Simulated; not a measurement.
# YSr, PBEsol: a self-consistent calculation at fixed positions

Program: an electronic-structure code (development build), plane waves with its own PAW datasets. The cell is a known structure type with other elements put in, at an estimated volume. It was generated, and needn't be a real material.

## Input

Lengths are in Å, energies in eV and positions fractional. Keys for the starting density, mixing and convergence are left out.

```yaml
crystal:
  lattice:
    - [4.042632, 0.0, 0.0]
    - [0.0, 4.042632, 0.0]
    - [0.0, 0.0, 4.042632]
  atoms:
    - { symbol: "Y", position: [0.0, 0.0, 0.0] }
    - { symbol: Sr, position: [0.5, 0.5, 0.5] }
kpoints:
  mp_grid: { grid: [5, 5, 5], shift: [0.5, 0.5, 0.5] }
magnetization:
  spin_polarized: false
scf:
  occupations: { method: fermi_dirac }
  lower_state_search: "off"
hamiltonian:
  pseudopotentials: { kind: paw }
  xc: pbesol
basis:
  ecutwfc: 420
```

## Result

- Free energy: -7286.5924 eV per cell, -3643.2962 eV per atom (its zero depends on the PAW datasets)
- Energy extrapolated to zero smearing: -7286.5369 eV per cell
- Valence electrons: 21
- k-points at the start of the run: 10
- Spin: not polarised

Electrons near each atom are the smooth valence density's integral over a sphere (radii in Å: Y 1.40, Sr 1.40). The spheres may overlap, only waves up to 11 Å⁻¹ are summed, and the values aren't ionic charges.

| Atom | Electrons |
|---|---|
| Y 1 | 8.87 |
| Sr 2 | 8.15 |

Long-wave Fourier components of the smooth valence density, as its integral over the cell times exp(-iG·r), in electrons:

| h k l | d, Å | Re | Im |
|---|---|---|---|
| 0 0 1 | 4.043 | 0.75 | 0.00 |
| 0 1 0 | 4.043 | 0.75 | 0.00 |
| 1 0 0 | 4.043 | 0.75 | 0.00 |
| 0 1 1 | 2.859 | 9.20 | 0.00 |
| 0 1 -1 | 2.859 | 9.20 | 0.00 |
| 1 0 1 | 2.859 | 9.20 | 0.00 |
| 1 0 -1 | 2.859 | 9.20 | 0.00 |
| 1 1 0 | 2.859 | 9.20 | 0.00 |
| 1 -1 0 | 2.859 | 9.20 | 0.00 |
| 1 1 1 | 2.334 | 0.50 | 0.00 |
| 1 1 -1 | 2.334 | 0.50 | 0.00 |
| 1 -1 1 | 2.334 | 0.50 | 0.00 |
| 1 -1 -1 | 2.334 | 0.50 | 0.00 |
| 0 0 2 | 2.021 | 5.49 | 0.00 |

This state isn't known to be the ground state.
